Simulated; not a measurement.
# Ge4Ca2Be4Bi2Zn2, r2SCAN: a self-consistent calculation at fixed positions

Program: an electronic-structure code (development build), plane waves with its own PAW datasets. The cell is a stack of two films. It was generated, and needn't be a real material.

## Input

Lengths are in Å, energies in eV and positions fractional. Keys for the starting density, mixing and convergence are left out.

```yaml
crystal:
  lattice:
    - [8.782059, 0.026491, 0.022889]
    - [-0.015715, -5.222558, -0.025714]
    - [0.019022, 0.036022, 7.208363]
  atoms:
    - { symbol: Ge, position: [0.987725, 0.578677, 0.123532] }
    - { symbol: Ge, position: [0.254507, 0.097982, 0.124034] }
    - { symbol: Ca, position: [0.355942, 0.5736, 0.123576] }
    - { symbol: Ca, position: [0.87449, 0.107221, 0.111392] }
    - { symbol: Be, position: [0.705688, 0.589828, 0.151238] }
    - { symbol: Be, position: [0.485439, 0.090269, 0.127792] }
    - { symbol: Ge, position: [0.608253, 0.310717, 0.379375] }
    - { symbol: Ge, position: [0.618628, 0.831859, 0.397362] }
    - { symbol: Be, position: [0.109336, 0.312832, 0.368655] }
    - { symbol: Be, position: [0.130541, 0.814152, 0.379366] }
    - { symbol: Bi, position: [0.912633, 0.839059, 0.809107] }
    - { symbol: Bi, position: [0.397838, 0.390606, 0.674057] }
    - { symbol: Zn, position: [0.511418, 0.874507, 0.799985] }
    - { symbol: Zn, position: [0.990496, 0.330986, 0.670298] }
kpoints:
  mp_grid: { grid: [2, 4, 3], shift: [0.5, 0.5, 0.0] }
magnetization:
  spin_polarized: false
scf:
  occupations: { method: fermi_dirac }
  lower_state_search: "off"
hamiltonian:
  pseudopotentials: { kind: paw }
  xc: r2scan
basis:
  ecutwfc: 500
```

## Result

- Free energy: -52694.4444 eV per cell, -3763.8889 eV per atom (its zero depends on the PAW datasets)
- Energy extrapolated to zero smearing: -52694.3309 eV per cell
- Valence electrons: 138
- k-points at the start of the run: 12
- Spin: not polarised

Electrons near each atom are the smooth valence density's integral over a sphere (radii in Å: Ge 1.40, Ca 1.40, Be 1.31, Bi 1.40, Zn 1.40). The spheres may overlap, only waves up to 11 Å⁻¹ are summed, and the values aren't ionic charges.

| Atom | Electrons |
|---|---|
| Ge 1 | 12.99 |
| Ge 2 | 13.08 |
| Ca 3 | 8.60 |
| Ca 4 | 8.67 |
| Be 5 | 1.69 |
| Be 6 | 1.95 |
| Ge 7 | 12.96 |
| Ge 8 | 12.85 |
| Be 9 | 1.60 |
| Be 10 | 1.33 |
| Bi 11 | 12.93 |
| Bi 12 | 12.77 |
| Zn 13 | 10.98 |
| Zn 14 | 10.97 |

Long-wave Fourier components of the smooth valence density, as its integral over the cell times exp(-iG·r), in electrons:

| h k l | d, Å | Re | Im |
|---|---|---|---|
| 1 0 0 | 8.782 | -5.36 | 3.97 |
| 0 0 1 | 7.208 | 8.28 | -7.08 |
| 1 0 1 | 5.586 | 21.3 | -9.45 |
| 1 0 -1 | 5.557 | 20.3 | -16.6 |
| 0 1 0 | 5.222 | -0.73 | -2.62 |
| 1 -1 0 | 4.500 | 6.88 | 7.87 |
| 1 1 0 | 4.477 | -15.3 | 6.63 |
| 2 0 0 | 4.391 | 29.4 | 11.4 |
| 0 1 -1 | 4.249 | 12.6 | 8.94 |
| 0 1 1 | 4.209 | 3.85 | 11.7 |
| 1 -1 1 | 3.837 | -13.8 | 2.48 |
| 1 1 -1 | 3.813 | 0.66 | 4.03 |
| 1 -1 -1 | 3.798 | 11.5 | -13.8 |
| 1 1 1 | 3.793 | -6.68 | -4.83 |

This state isn't known to be the ground state.
